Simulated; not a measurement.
# Ru3BTm3O2I2, PBE: a self-consistent calculation at fixed positions

Program: an electronic-structure code (development build), plane waves with its own PAW datasets. The cell is a stack of two films. It was generated, and needn't be a real material.

## Input

Lengths are in Å, energies in eV and positions fractional. Keys for the starting density, mixing and convergence are left out.

```yaml
crystal:
  lattice:
    - [4.046799, -0.070342, 0.025453]
    - [0.070342, -4.170571, -0.066939]
    - [0.08729, 0.229567, 14.172538]
  atoms:
    - { symbol: Ru, position: [0.909828, 0.905244, 0.240974] }
    - { symbol: Ru, position: [0.889344, 0.406099, 0.080377] }
    - { symbol: Ru, position: [0.397502, 0.40932, 0.237582] }
    - { symbol: B, position: [0.900824, 0.427659, 0.238344] }
    - { symbol: Tm, position: [0.405671, 0.89838, 0.072173] }
    - { symbol: Tm, position: [0.006432, 0.59309, 0.720565] }
    - { symbol: Tm, position: [0.494047, 0.089156, 0.56876] }
    - { symbol: O, position: [0.484521, 0.603616, 0.649913] }
    - { symbol: O, position: [0.996807, 0.115821, 0.648148] }
    - { symbol: I, position: [0.00797, 0.60307, 0.451376] }
    - { symbol: I, position: [0.480271, 0.115479, 0.848487] }
kpoints:
  mp_grid: { grid: [5, 4, 2], shift: [0.5, 0.5, 0.5] }
magnetization:
  spin_polarized: false
scf:
  occupations: { method: fermi_dirac }
  lower_state_search: "off"
hamiltonian:
  pseudopotentials: { kind: paw }
  xc: pbe
basis:
  ecutwfc: 420
```

## Result

- Free energy: -72691.7530 eV per cell, -6608.3412 eV per atom (its zero depends on the PAW datasets)
- Energy extrapolated to zero smearing: -72691.0239 eV per cell
- Valence electrons: 166
- k-points at the start of the run: 20
- Spin: not polarised

Electrons near each atom are the smooth valence density's integral over a sphere (radii in Å: Ru 1.40, B 1.15, Tm 1.40, O 0.95, I 1.40). The spheres may overlap, only waves up to 11 Å⁻¹ are summed, and the values aren't ionic charges.

| Atom | Electrons |
|---|---|
| Ru 1 | 15.11 |
| Ru 2 | 14.97 |
| Ru 3 | 15.21 |
| B 4 | 3.38 |
| Tm 5 | 20.92 |
| Tm 6 | 20.93 |
| Tm 7 | 20.84 |
| O 8 | 5.67 |
| O 9 | 5.66 |
| I 10 | 15.09 |
| I 11 | 15.09 |

Long-wave Fourier components of the smooth valence density, as its integral over the cell times exp(-iG·r), in electrons:

| h k l | d, Å | Re | Im |
|---|---|---|---|
| 0 0 1 | 14.166 | -1.60 | -1.87 |
| 0 0 2 | 7.083 | -12.6 | -44.7 |
| 0 0 3 | 4.722 | -6.96 | -5.50 |
| 0 1 0 | 4.167 | 2.10 | 2.88 |
| 1 0 0 | 4.045 | -3.73 | -6.10 |
| 0 1 -1 | 4.033 | 3.56 | -3.49 |
| 0 1 1 | 3.963 | 12.3 | 1.08 |
| 1 0 1 | 3.903 | -9.44 | -5.28 |
| 1 0 -1 | 3.876 | -13.4 | 1.55 |
| 0 1 -2 | 3.644 | 16.0 | 2.21 |
| 0 1 2 | 3.542 | 19.8 | -8.18 |
| 0 0 4 | 3.542 | 10.2 | -16.2 |
| 1 0 2 | 3.533 | -21.2 | 4.54 |
| 1 0 -2 | 3.493 | -18.7 | -8.81 |

This state isn't known to be the ground state.
